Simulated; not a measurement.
# K2Li2S2O8, r2SCAN: a self-consistent calculation at fixed positions

Program: an electronic-structure code (development build), plane waves with its own PAW datasets. The cell is strained, with displaced atoms. It was generated, and needn't be a real material.

## Input

Lengths are in Å, energies in eV and positions fractional. Keys for the starting density, mixing and convergence are left out.

```yaml
crystal:
  lattice:
    - [2.577186, 4.454149, 0.007274]
    - [-2.603304, 4.469229, 0.034887]
    - [-0.0459, 0.040462, 8.635566]
  atoms:
    - { symbol: K, position: [0.972518, 0.016524, 0.00266] }
    - { symbol: K, position: [0.032352, 0.01964, 0.496239] }
    - { symbol: Li, position: [0.367323, 0.291355, 0.311554] }
    - { symbol: Li, position: [0.727284, 0.607974, 0.794634] }
    - { symbol: S, position: [0.380179, 0.299195, 0.706026] }
    - { symbol: S, position: [0.660886, 0.662329, 0.202974] }
    - { symbol: O, position: [0.3569, 0.305985, 0.553695] }
    - { symbol: O, position: [0.657973, 0.670788, 0.038028] }
    - { symbol: O, position: [0.363036, 0.069862, 0.771757] }
    - { symbol: O, position: [0.929679, 0.421465, 0.27482] }
    - { symbol: O, position: [0.588676, 0.366709, 0.77173] }
    - { symbol: O, position: [0.649811, 0.946176, 0.275169] }
    - { symbol: O, position: [0.066344, 0.554264, 0.749441] }
    - { symbol: O, position: [0.445642, 0.627925, 0.279744] }
kpoints:
  mp_grid: { grid: [4, 4, 2], shift: [0.0, 0.0, 0.0] }
magnetization:
  spin_polarized: false
scf:
  occupations: { method: fermi_dirac }
  lower_state_search: "off"
hamiltonian:
  pseudopotentials: { kind: paw }
  xc: r2scan
basis:
  ecutwfc: 500
```

## Result

- Free energy: -9859.4137 eV per cell, -704.2438 eV per atom (its zero depends on the PAW datasets)
- Energy extrapolated to zero smearing: -9859.4137 eV per cell
- Valence electrons: 84
- k-points at the start of the run: 20
- Spin: not polarised

Electrons near each atom are the smooth valence density's integral over a sphere (radii in Å: K 1.40, Li 1.40, S 1.32, O 0.95). The spheres may overlap, only waves up to 11 Å⁻¹ are summed, and the values aren't ionic charges.

| Atom | Electrons |
|---|---|
| K 1 | 7.81 |
| K 2 | 7.82 |
| Li 3 | 3.96 |
| Li 4 | 4.43 |
| S 5 | 11.95 |
| S 6 | 10.73 |
| O 7 | 6.25 |
| O 8 | 6.03 |
| O 9 | 6.19 |
| O 10 | 6.03 |
| O 11 | 6.12 |
| O 12 | 5.90 |
| O 13 | 5.98 |
| O 14 | 6.15 |

Long-wave Fourier components of the smooth valence density, as the integral over the cell of the density times exp(-iG·r), in electrons:

| h k l | d, Å | Re | Im |
|---|---|---|---|
| 0 0 1 | 8.635 | -1.39 | 0.51 |
| 0 1 0 | 4.491 | -3.84 | -4.30 |
| 1 0 0 | 4.469 | -6.09 | 2.68 |
| 1 1 0 | 4.462 | -4.63 | -2.41 |
| 0 0 2 | 4.317 | -18.5 | 1.40 |
| 0 1 1 | 4.007 | 11.9 | 9.34 |
| 1 1 1 | 3.979 | -10.3 | -9.91 |
| 1 0 -1 | 3.976 | -11.1 | 12.1 |
| 0 1 -1 | 3.962 | -12.6 | 11.8 |
| 1 0 1 | 3.962 | 12.1 | 12.2 |
| 1 1 -1 | 3.949 | 12.1 | -7.16 |
| 0 1 2 | 3.134 | 16.7 | 2.04 |
| 1 1 2 | 3.117 | 16.8 | 0.73 |
| 1 0 -2 | 3.112 | 15.5 | -2.02 |

This state isn't known to be the ground state.
